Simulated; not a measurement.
# AmO2, r2SCAN: a self-consistent calculation at fixed positions

Program: an electronic-structure code (development build), plane waves with its own PAW datasets. The cell matches entry 9008998 of the Crystallography Open Database, at 1.015 times its volume per atom.

## Input

Lengths are in Å, energies in eV and positions fractional. Keys for the starting density, mixing and convergence are left out.

```yaml
crystal:
  lattice:
    - [0.0, 2.701193, 2.701193]
    - [2.701193, 0.0, 2.701193]
    - [2.701193, 2.701193, 0.0]
  atoms:
    - { symbol: Am, position: [0.0, 0.0, 0.0] }
    - { symbol: O, position: [0.25, 0.25, 0.25] }
    - { symbol: O, position: [0.75, 0.75, 0.75] }
kpoints:
  mp_grid: { grid: [6, 6, 6], shift: [0.0, 0.0, 0.0] }
magnetization:
  spin_polarized: false
scf:
  occupations: { method: fermi_dirac, width: 0.0185 }
  lower_state_search: standard
hamiltonian:
  pseudopotentials: { kind: paw }
  xc: r2scan
basis:
  ecutwfc: 500
```

## Result

- Free energy: -16758.5814 eV per cell, -5586.1938 eV per atom (its zero depends on the PAW datasets)
- Energy extrapolated to zero smearing: -16758.5772 eV per cell
- Valence electrons: 29
- k-points at the start of the run: 112 (the crystal's symmetry wasn't imposed)
- Spin: not polarised

Electrons near each atom are the smooth valence density's integral over a sphere (radii in Å: Am 1.40, O 0.95). The spheres may overlap, only waves up to 11 Å⁻¹ are summed, and the values aren't ionic charges.

| Atom | Electrons |
|---|---|
| Am 1 | 14.35 |
| O 2 | 5.72 |
| O 3 | 5.72 |

Long-wave Fourier components of the smooth valence density, as the integral over the cell of the density times exp(-iG·r), in electrons:

| h k l | d, Å | Re | Im |
|---|---|---|---|
| 0 1 0 | 3.119 | 8.91 | 0.00 |
| 1 0 0 | 3.119 | 8.91 | 0.00 |
| 1 1 1 | 3.119 | 8.91 | 0.00 |
| 0 0 1 | 3.119 | 8.91 | 0.00 |
| 0 1 1 | 2.701 | -0.95 | 0.00 |
| 1 0 1 | 2.701 | -0.95 | 0.00 |
| 1 1 0 | 2.701 | -0.95 | 0.00 |
| 1 2 1 | 1.910 | 9.75 | 0.00 |
| 2 1 1 | 1.910 | 9.75 | 0.00 |
| 0 1 -1 | 1.910 | 9.75 | 0.00 |
| 1 0 -1 | 1.910 | 9.75 | 0.00 |
| 1 1 2 | 1.910 | 9.75 | 0.00 |
| 1 -1 0 | 1.910 | 9.75 | 0.00 |
| 0 2 1 | 1.629 | 2.66 | 0.00 |

This state isn't known to be the ground state.
